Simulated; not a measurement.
# Rh4K8Zn2, r2SCAN: a self-consistent calculation at fixed positions

Program: an electronic-structure code (development build), plane waves with its own PAW datasets. The cell is a known structure type with other elements put in, at an estimated volume. It was generated, and needn't be a real material.

## Input

Lengths are in Å, energies in eV and positions fractional. Keys for the starting density, mixing and convergence are left out.

```yaml
crystal:
  lattice:
    - [0.0, 5.89737506, 5.89737506]
    - [5.89737506, 0.0, 5.89737506]
    - [5.89737506, 5.89737506, 0.0]
  atoms:
    - { symbol: Rh, position: [0.625, 0.625, 0.625] }
    - { symbol: Rh, position: [0.125, 0.625, 0.625] }
    - { symbol: Rh, position: [0.625, 0.625, 0.125] }
    - { symbol: Rh, position: [0.625, 0.125, 0.625] }
    - { symbol: K, position: [0.38, 0.38, 0.38] }
    - { symbol: K, position: [0.39, 0.87, 0.87] }
    - { symbol: K, position: [0.38, 0.38, 0.86] }
    - { symbol: K, position: [0.87, 0.39, 0.87] }
    - { symbol: K, position: [0.86, 0.38, 0.38] }
    - { symbol: K, position: [0.87, 0.87, 0.87] }
    - { symbol: K, position: [0.38, 0.86, 0.38] }
    - { symbol: K, position: [0.87, 0.87, 0.39] }
    - { symbol: Zn, position: [0.0, 0.0, 0.0] }
    - { symbol: Zn, position: [0.25, 0.25, 0.25] }
kpoints:
  mp_grid: { grid: [3, 3, 3], shift: [0.0, 0.0, 0.0] }
magnetization:
  spin_polarized: false
scf:
  occupations: { method: fermi_dirac, width: 0.0198 }
  lower_state_search: "off"
hamiltonian:
  pseudopotentials: { kind: paw }
  xc: r2scan
basis:
  ecutwfc: 500
```

## Result

- Free energy: -44634.9907 eV per cell, -3188.2136 eV per atom (its zero depends on the PAW datasets)
- Energy extrapolated to zero smearing: -44634.9873 eV per cell
- Valence electrons: 164
- k-points at the start of the run: 4
- Spin: not polarised

Electrons near each atom are the smooth valence density's integral over a sphere (radii in Å: Rh 1.40, K 1.40, Zn 1.40). The spheres may overlap, only waves up to 11 Å⁻¹ are summed, and the values aren't ionic charges.

| Atom | Electrons |
|---|---|
| Rh 1 | 16.16 |
| Rh 2 | 16.16 |
| Rh 3 | 16.16 |
| Rh 4 | 16.16 |
| K 5 | 8.01 |
| K 6 | 8.01 |
| K 7 | 8.01 |
| K 8 | 8.01 |
| K 9 | 8.01 |
| K 10 | 8.01 |
| K 11 | 8.01 |
| K 12 | 8.01 |
| Zn 13 | 11.13 |
| Zn 14 | 11.13 |

Long-wave Fourier components of the smooth valence density, as its integral over the cell times exp(-iG·r), in electrons:

| h k l | d, Å | Re | Im |
|---|---|---|---|
| 0 0 1 | 6.810 | -13.2 | 13.2 |
| 0 1 0 | 6.810 | -13.2 | 13.2 |
| 1 0 0 | 6.810 | -13.2 | 13.2 |
| 1 1 1 | 6.810 | -13.2 | -13.2 |
| 0 1 -1 | 4.170 | 19.7 | 0.00 |
| 1 0 -1 | 4.170 | 19.7 | 0.00 |
| 1 1 2 | 4.170 | 19.7 | 0.00 |
| 1 -1 0 | 4.170 | 19.7 | 0.00 |
| 1 2 1 | 4.170 | 19.7 | 0.00 |
| 2 1 1 | 4.170 | 19.7 | 0.00 |
| 0 1 2 | 3.556 | 26.1 | 26.1 |
| 0 2 1 | 3.556 | 26.1 | 26.1 |
| 1 0 2 | 3.556 | 26.1 | 26.1 |
| 1 1 -1 | 3.556 | 26.1 | -26.1 |

This state isn't known to be the ground state.
